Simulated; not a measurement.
# Sb4Cu2Pr2, PBE: a self-consistent calculation at fixed positions

Program: an electronic-structure code (development build), plane waves with its own PAW datasets. The cell is strained, with displaced atoms. It was generated, and needn't be a real material.

## Input

Lengths are in Å, energies in eV and positions fractional. Keys for the starting density, mixing and convergence are left out.

```yaml
crystal:
  lattice:
    - [4.248551, 0.120506, 0.025224]
    - [0.120506, 4.289236, -0.024223]
    - [0.059544, -0.057181, 10.411668]
  atoms:
    - { symbol: Sb, position: [0.24154, 0.279264, 0.649326], spin: 0.0 }
    - { symbol: Sb, position: [0.80284, 0.753702, 0.336071], spin: 0.0 }
    - { symbol: Cu, position: [0.7529, 0.20827, 0.996207], spin: 1.0 }
    - { symbol: Cu, position: [0.21147, 0.733193, 0.027297], spin: -1.0 }
    - { symbol: Pr, position: [0.243605, 0.29287, 0.248262], spin: 2.0 }
    - { symbol: Pr, position: [0.708088, 0.76794, 0.745869], spin: -2.0 }
    - { symbol: Sb, position: [0.734382, 0.23409, 0.50233], spin: 0.0 }
    - { symbol: Sb, position: [0.338824, 0.764782, 0.514921], spin: 0.0 }
kpoints:
  mp_grid: { grid: [4, 4, 2], shift: [0.5, 0.5, 0.0] }
magnetization:
  spin_polarized: true
scf:
  occupations: { method: fermi_dirac, width: 0.0196 }
hamiltonian:
  pseudopotentials: { kind: paw }
  xc: pbe
basis:
  ecutwfc: 420
```

## Result

- Free energy: -53049.9977 eV per cell, -6631.2497 eV per atom (its zero depends on the PAW datasets)
- Energy extrapolated to zero smearing: -53049.9877 eV per cell
- Valence electrons: 124
- k-points at the start of the run: 16
- Spin: collinear
- Total spin moment of the cell: about -0.1 μB

Electrons near each atom are the smooth valence density's integral over a sphere (radii in Å: Sb 1.40, Cu 1.40, Pr 1.40). The spheres may overlap, only waves up to 11 Å⁻¹ are summed, and the values aren't ionic charges. The spin moments are the program's own, from other spheres that don't overlap.

| Atom | Electrons | Spin moment, μB |
|---|---|---|
| Sb 1 | 13.65 | 0.01 |
| Sb 2 | 13.48 | -0.02 |
| Cu 3 | 18.11 | 0.00 |
| Cu 4 | 18.13 | 0.00 |
| Pr 5 | 10.53 | 2.09 |
| Pr 6 | 10.58 | -2.14 |
| Sb 7 | 13.66 | 0.00 |
| Sb 8 | 13.70 | 0.00 |

Long-wave Fourier components of the smooth valence density, as its integral over the cell times exp(-iG·r), in electrons:

| h k l | d, Å | Re | Im |
|---|---|---|---|
| 0 0 1 | 10.411 | -7.43 | -1.93 |
| 0 0 2 | 5.205 | 29.2 | -9.23 |
| 0 1 0 | 4.284 | 1.59 | 0.97 |
| 1 0 0 | 4.243 | -0.31 | 1.30 |
| 0 1 -1 | 3.978 | -3.58 | -1.01 |
| 1 0 1 | 3.946 | 8.68 | -6.28 |
| 0 1 1 | 3.946 | 6.49 | 2.30 |
| 1 0 -1 | 3.913 | 8.77 | 5.98 |
| 0 0 3 | 3.470 | 29.4 | -0.58 |
| 0 1 -2 | 3.327 | 15.5 | -4.83 |
| 1 0 2 | 3.309 | -26.2 | 3.91 |
| 0 1 2 | 3.289 | -3.99 | -0.09 |
| 1 0 -2 | 3.270 | 21.1 | -0.53 |
| 1 1 0 | 3.104 | 15.2 | 9.65 |

This state isn't known to be the ground state. An open f shell has many self-consistent states, and a run often ends in a higher one.
